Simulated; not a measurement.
# SbMgCu, a composed functional: a self-consistent calculation at fixed positions

Program: an electronic-structure code (development build), plane waves with its own PAW datasets. The cell is strained, with displaced atoms. It was generated, and needn't be a real material.

## Input

Lengths are in Å, energies in eV and positions fractional. Keys for the starting density, mixing and convergence are left out.

```yaml
crystal:
  lattice:
    - [-0.003017, 3.013102, 3.080587]
    - [3.039584, -0.041255, 3.118826]
    - [2.993926, 3.005681, 0.004404]
  atoms:
    - { symbol: Sb, position: [0.029346, 0.017012, 0.063218] }
    - { symbol: Mg, position: [0.503743, 0.455822, 0.559171] }
    - { symbol: Cu, position: [0.314322, 0.30428, 0.152375] }
kpoints:
  mp_grid: { grid: [5, 5, 5], shift: [0.0, 0.0, 0.5] }
magnetization:
  spin_polarized: false
scf:
  occupations: { method: fermi_dirac }
  lower_state_search: "off"
hamiltonian:
  pseudopotentials: { kind: paw }
  xc: { exchange: r2scan, correlation: pbesol }
basis:
  ecutwfc: 500
```

## Result

- Free energy: -15072.4874 eV per cell, -5024.1625 eV per atom (its zero depends on the PAW datasets)
- Energy extrapolated to zero smearing: -15072.4828 eV per cell
- Valence electrons: 44
- k-points at the start of the run: 63
- Spin: not polarised

Electrons near each atom are the smooth valence density's integral over a sphere (radii in Å: Sb 1.40, Mg 1.40, Cu 1.40). The spheres may overlap, only waves up to 11 Å⁻¹ are summed, and the values aren't ionic charges.

| Atom | Electrons |
|---|---|
| Sb 1 | 13.43 |
| Mg 2 | 9.28 |
| Cu 3 | 18.98 |

Long-wave Fourier components of the smooth valence density, as the integral over the cell of the density times exp(-iG·r), in electrons:

| h k l | d, Å | Re | Im |
|---|---|---|---|
| 0 1 0 | 3.568 | -2.41 | -18.0 |
| 1 0 0 | 3.509 | -3.76 | -16.0 |
| 1 1 1 | 3.504 | 2.32 | 9.89 |
| 0 0 1 | 3.497 | 11.2 | -13.8 |
| 1 1 0 | 3.097 | 4.83 | 9.30 |
| 1 0 1 | 3.030 | -0.31 | -10.8 |
| 0 1 1 | 3.018 | 0.77 | -8.97 |
| 0 1 -1 | 2.178 | 17.9 | -4.41 |
| 1 2 1 | 2.176 | 21.2 | -9.08 |
| 1 -1 0 | 2.155 | 24.1 | -3.04 |
| 2 1 1 | 2.154 | 20.4 | -11.8 |
| 1 0 -1 | 2.147 | 18.0 | -6.85 |
| 1 1 2 | 2.121 | 18.6 | -2.70 |
| 1 2 0 | 1.875 | 9.72 | 0.06 |

This state isn't known to be the ground state.
